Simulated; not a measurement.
# Pb2I4, r2SCAN: a self-consistent calculation at fixed positions

Program: an electronic-structure code (development build), plane waves with its own PAW datasets. The cell is a known structure type with other elements put in, at an estimated volume. It was generated, and needn't be a real material.

## Input

Lengths are in Å, energies in eV and positions fractional. Keys for the starting density, mixing and convergence are left out.

```yaml
crystal:
  lattice:
    - [4.381345, 0.0, 0.0]
    - [0.0, 4.381345, 0.0]
    - [0.0, 0.0, 12.36589]
  atoms:
    - { symbol: Pb, position: [0.25, 0.75, 0.25] }
    - { symbol: Pb, position: [0.75, 0.25, 0.75] }
    - { symbol: I, position: [0.25, 0.25, 0.3915] }
    - { symbol: I, position: [0.25, 0.25, 0.8915] }
    - { symbol: I, position: [0.75, 0.75, 0.6085] }
    - { symbol: I, position: [0.75, 0.75, 0.1085] }
kpoints:
  mp_grid: { grid: [4, 4, 2], shift: [0.5, 0.5, 0.5] }
magnetization:
  spin_polarized: false
scf:
  occupations: { method: fermi_dirac }
  lower_state_search: "off"
hamiltonian:
  pseudopotentials: { kind: paw }
  xc: r2scan
basis:
  ecutwfc: 500
```

## Result

- Free energy: -53954.7385 eV per cell, -8992.4564 eV per atom (its zero depends on the PAW datasets)
- Energy extrapolated to zero smearing: -53954.7385 eV per cell
- Valence electrons: 96
- k-points at the start of the run: 3
- Spin: not polarised

Electrons near each atom are the smooth valence density's integral over a sphere (radii in Å: Pb 1.40, I 1.40). The spheres may overlap, only waves up to 11 Å⁻¹ are summed, and the values aren't ionic charges.

| Atom | Electrons |
|---|---|
| Pb 1 | 12.14 |
| Pb 2 | 12.14 |
| I 3 | 15.19 |
| I 4 | 15.19 |
| I 5 | 15.19 |
| I 6 | 15.19 |

Long-wave Fourier components of the smooth valence density, as the integral over the cell of the density times exp(-iG·r), in electrons:

| h k l | d, Å | Re | Im |
|---|---|---|---|
| 0 0 2 | 6.183 | -11.1 | 0.00 |
| 0 1 1 | 4.130 | 19.3 | 0.00 |
| 0 1 -1 | 4.130 | -19.3 | 0.00 |
| 1 0 1 | 4.130 | -19.3 | 0.00 |
| 1 0 -1 | 4.130 | 19.3 | 0.00 |
| 0 1 2 | 3.575 | 45.5 | 0.00 |
| 0 1 -2 | 3.575 | -45.5 | 0.00 |
| 1 0 2 | 3.575 | 45.5 | 0.00 |
| 1 0 -2 | 3.575 | -45.5 | 0.00 |
| 1 1 0 | 3.098 | -26.0 | 0.00 |
| 1 -1 0 | 3.098 | 26.0 | 0.00 |
| 0 0 4 | 3.091 | -22.6 | 0.00 |
| 0 1 3 | 3.002 | -15.1 | 0.00 |
| 0 1 -3 | 3.002 | 15.1 | 0.00 |

This state isn't known to be the ground state.
